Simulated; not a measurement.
# K3TiF6, a composed functional +U: a self-consistent calculation at fixed positions

Program: an electronic-structure code (development build), plane waves with its own PAW datasets. The cell is a known structure type with other elements put in, then strained and with its atoms displaced. It was generated, and needn't be a real material.

## Input

Lengths are in Å, energies in eV and positions fractional. Keys for the starting density, mixing and convergence are left out.

```yaml
crystal:
  lattice:
    - [0.030776, 4.445477, 4.316813]
    - [4.638987, -0.154762, 4.502351]
    - [4.509687, 4.501716, -0.025462]
  atoms:
    - { symbol: K, position: [0.280449, 0.226223, 0.234306] }
    - { symbol: K, position: [0.732118, 0.750866, 0.745646] }
    - { symbol: Ti, position: [0.98301, 0.015454, 0.984495] }
    - { symbol: K, position: [0.515117, 0.484599, 0.538448] }
    - { symbol: F, position: [0.768889, 0.239265, 0.236433] }
    - { symbol: F, position: [0.176355, 0.80535, 0.229117] }
    - { symbol: F, position: [0.234968, 0.777236, 0.802711] }
    - { symbol: F, position: [0.773849, 0.219524, 0.790058] }
    - { symbol: F, position: [0.195875, 0.239171, 0.79134] }
    - { symbol: F, position: [0.766565, 0.789845, 0.219969] }
kpoints:
  mp_grid: { grid: [4, 4, 4], shift: [0.0, 0.0, 0.0] }
magnetization:
  spin_polarized: false
scf:
  occupations: { method: tetrahedron }
  lower_state_search: "off"
hamiltonian:
  pseudopotentials: { kind: paw }
  xc:
    exchange: { pbe: { weight: 1.0, kappa: 1.036, mu: 0.2597 } }
    correlation: pbe
  hubbard:
    projectors: all-electron-ortho-atomic
    sites: [{ species: Ti, l: d, u_eff: 6.31 }]
basis:
  ecutwfc: 420
```

## Result

- Free energy: -12050.6984 eV per cell, -1205.0698 eV per atom (its zero depends on the PAW datasets)
- Valence electrons: 81
- k-points at the start of the run: 36
- Spin: not polarised

Electrons near each atom are the smooth valence density's integral over a sphere (radii in Å: K 1.40, Ti 1.40, F 0.96). The spheres may overlap, only waves up to 11 Å⁻¹ are summed, and the values aren't ionic charges.

| Atom | Electrons |
|---|---|
| K 1 | 7.78 |
| K 2 | 7.78 |
| Ti 3 | 11.67 |
| K 4 | 7.95 |
| F 5 | 6.70 |
| F 6 | 6.73 |
| F 7 | 6.75 |
| F 8 | 6.80 |
| F 9 | 6.75 |
| F 10 | 6.75 |

Eigenvalues of the Hubbard occupation matrices (for one spin):

- Ti 3 3d: 0.07 0.08 0.15 0.18 0.56

Long-wave Fourier components of the smooth valence density, as its integral over the cell times exp(-iG·r), in electrons:

| h k l | d, Å | Re | Im |
|---|---|---|---|
| 0 1 0 | 5.389 | 10.8 | -2.06 |
| 0 0 1 | 5.188 | 11.3 | 1.92 |
| 1 1 1 | 5.148 | 11.0 | 2.11 |
| 1 0 0 | 5.097 | 8.49 | 2.68 |
| 0 1 1 | 4.556 | 16.1 | -4.05 |
| 1 0 1 | 4.546 | 16.5 | -2.47 |
| 1 1 0 | 4.417 | 16.2 | -0.46 |
| 1 -1 0 | 3.252 | 13.8 | -0.99 |
| 0 1 -1 | 3.244 | 13.8 | 2.05 |
| 1 2 1 | 3.228 | 13.4 | 4.08 |
| 1 1 2 | 3.186 | 13.6 | 3.86 |
| 1 0 -1 | 3.117 | 12.9 | -0.55 |
| 2 1 1 | 3.097 | 13.2 | -4.69 |
| 1 -1 1 | 2.796 | -5.01 | 3.14 |

This state isn't known to be the ground state.
